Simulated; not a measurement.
# HfTe, r2SCAN: a self-consistent calculation at fixed positions

Program: an electronic-structure code (development build), plane waves with its own PAW datasets. The cell is a known structure type with other elements put in, at an estimated volume. It was generated, and needn't be a real material.

## Input

Lengths are in Å, energies in eV and positions fractional. Keys for the starting density, mixing and convergence are left out.

```yaml
crystal:
  lattice:
    - [0.0, 2.997607, 2.997607]
    - [2.997607, 0.0, 2.997607]
    - [2.997607, 2.997607, 0.0]
  atoms:
    - { symbol: Hf, position: [0.0, 0.0, 0.0] }
    - { symbol: Te, position: [0.5, 0.5, 0.5] }
kpoints:
  mp_grid: { grid: [5, 5, 5], shift: [0.0, 0.0, 0.0] }
magnetization:
  spin_polarized: false
scf:
  occupations: { method: cold, width: 0.0119 }
  lower_state_search: "off"
hamiltonian:
  pseudopotentials: { kind: paw }
  xc: r2scan
basis:
  ecutwfc: 500
```

## Result

- Free energy: -22728.1959 eV per cell, -11364.0979 eV per atom (its zero depends on the PAW datasets)
- Energy extrapolated to zero smearing: -22728.1956 eV per cell
- Valence electrons: 42
- k-points at the start of the run: 10
- Spin: not polarised

Electrons near each atom are the smooth valence density's integral over a sphere (radii in Å: Hf 1.40, Te 1.40). The spheres may overlap, only waves up to 11 Å⁻¹ are summed, and the values aren't ionic charges.

| Atom | Electrons |
|---|---|
| Hf 1 | 23.81 |
| Te 2 | 14.27 |

Long-wave Fourier components of the smooth valence density, as its integral over the cell times exp(-iG·r), in electrons:

| h k l | d, Å | Re | Im |
|---|---|---|---|
| 0 0 1 | 3.461 | 8.33 | 0.00 |
| 0 1 0 | 3.461 | 8.33 | 0.00 |
| 1 0 0 | 3.461 | 8.33 | 0.00 |
| 1 1 1 | 3.461 | 8.33 | 0.00 |
| 0 1 1 | 2.998 | 26.6 | 0.00 |
| 1 0 1 | 2.998 | 26.6 | 0.00 |
| 1 1 0 | 2.998 | 26.6 | 0.00 |
| 0 1 -1 | 2.120 | 19.4 | 0.00 |
| 1 0 -1 | 2.120 | 19.4 | 0.00 |
| 1 1 2 | 2.120 | 19.4 | 0.00 |
| 1 2 1 | 2.120 | 19.4 | 0.00 |
| 1 -1 0 | 2.120 | 19.4 | 0.00 |
| 2 1 1 | 2.120 | 19.4 | 0.00 |
| 0 1 2 | 1.808 | 5.58 | 0.00 |

This state isn't known to be the ground state.
